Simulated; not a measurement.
# LuS2Na, a composed functional: a self-consistent calculation at fixed positions

Program: an electronic-structure code (development build), plane waves with its own PAW datasets. The cell is strained, with displaced atoms. It was generated, and needn't be a real material.

## Input

Lengths are in Å, energies in eV and positions fractional. Keys for the starting density, mixing and convergence are left out.

```yaml
crystal:
  lattice:
    - [1.98935, 3.446999, 0.015572]
    - [-1.972807, 3.437448, 0.027409]
    - [-0.025516, -2.252881, 6.670163]
  atoms:
    - { symbol: Lu, position: [0.957478, 0.038975, 0.014864] }
    - { symbol: S, position: [0.24727, 0.266565, 0.781012] }
    - { symbol: S, position: [0.718076, 0.765377, 0.21446] }
    - { symbol: Na, position: [0.458374, 0.573765, 0.503643] }
kpoints:
  mp_grid: { grid: [3, 3, 2], shift: [0, 0, 0] }
magnetization:
  spin_polarized: false
scf:
  occupations: { method: fermi_dirac }
hamiltonian:
  pseudopotentials: { kind: paw }
  xc:
    exchange: pbe
    correlation: pbe
    exx: { coeff: 0.278, omega: 0.176 }
basis:
  ecutwfc: 420
```

## Result

The hybrid ran on the mesh above. Its free energy and density were then corrected to a 5×5×3 mesh, by adding the change that a PBE run showed between the two meshes.

- Free energy: -18031.8990 eV per cell, -4507.9748 eV per atom (its zero depends on the PAW datasets)
- Valence electrons: 46
- k-points at the start of the run: 10
- Spin: not polarised

Electrons near each atom are the smooth valence density's integral over a sphere (radii in Å: Lu 1.40, S 1.32, Na 1.40). The spheres may overlap, only waves up to 11 Å⁻¹ are summed, and the values aren't ionic charges.

| Atom | Electrons |
|---|---|
| Lu 1 | 22.80 |
| S 2 | 5.40 |
| S 3 | 5.49 |
| Na 4 | 8.22 |

Long-wave Fourier components of the smooth valence density, as its integral over the cell times exp(-iG·r), in electrons:

| h k l | d, Å | Re | Im |
|---|---|---|---|
| 0 0 1 | 6.684 | 16.5 | -1.84 |
| 1 0 0 | 3.392 | 10.3 | 2.97 |
| 1 1 -1 | 3.385 | 10.5 | 3.35 |
| 0 1 0 | 3.384 | 11.5 | -1.30 |
| 0 0 2 | 3.342 | 19.0 | -3.88 |
| 1 1 0 | 3.268 | 18.5 | -1.03 |
| 1 0 -1 | 3.254 | 17.2 | 7.70 |
| 0 1 -1 | 3.231 | 17.9 | -4.95 |
| 0 1 1 | 2.844 | 26.2 | -8.97 |
| 1 0 1 | 2.838 | 27.3 | 4.96 |
| 1 1 -2 | 2.821 | 27.1 | 2.33 |
| 1 1 1 | 2.628 | 8.38 | 0.27 |
| 1 0 -2 | 2.610 | 6.84 | 4.91 |
| 0 1 -2 | 2.591 | 8.30 | 1.82 |

This state isn't known to be the ground state.
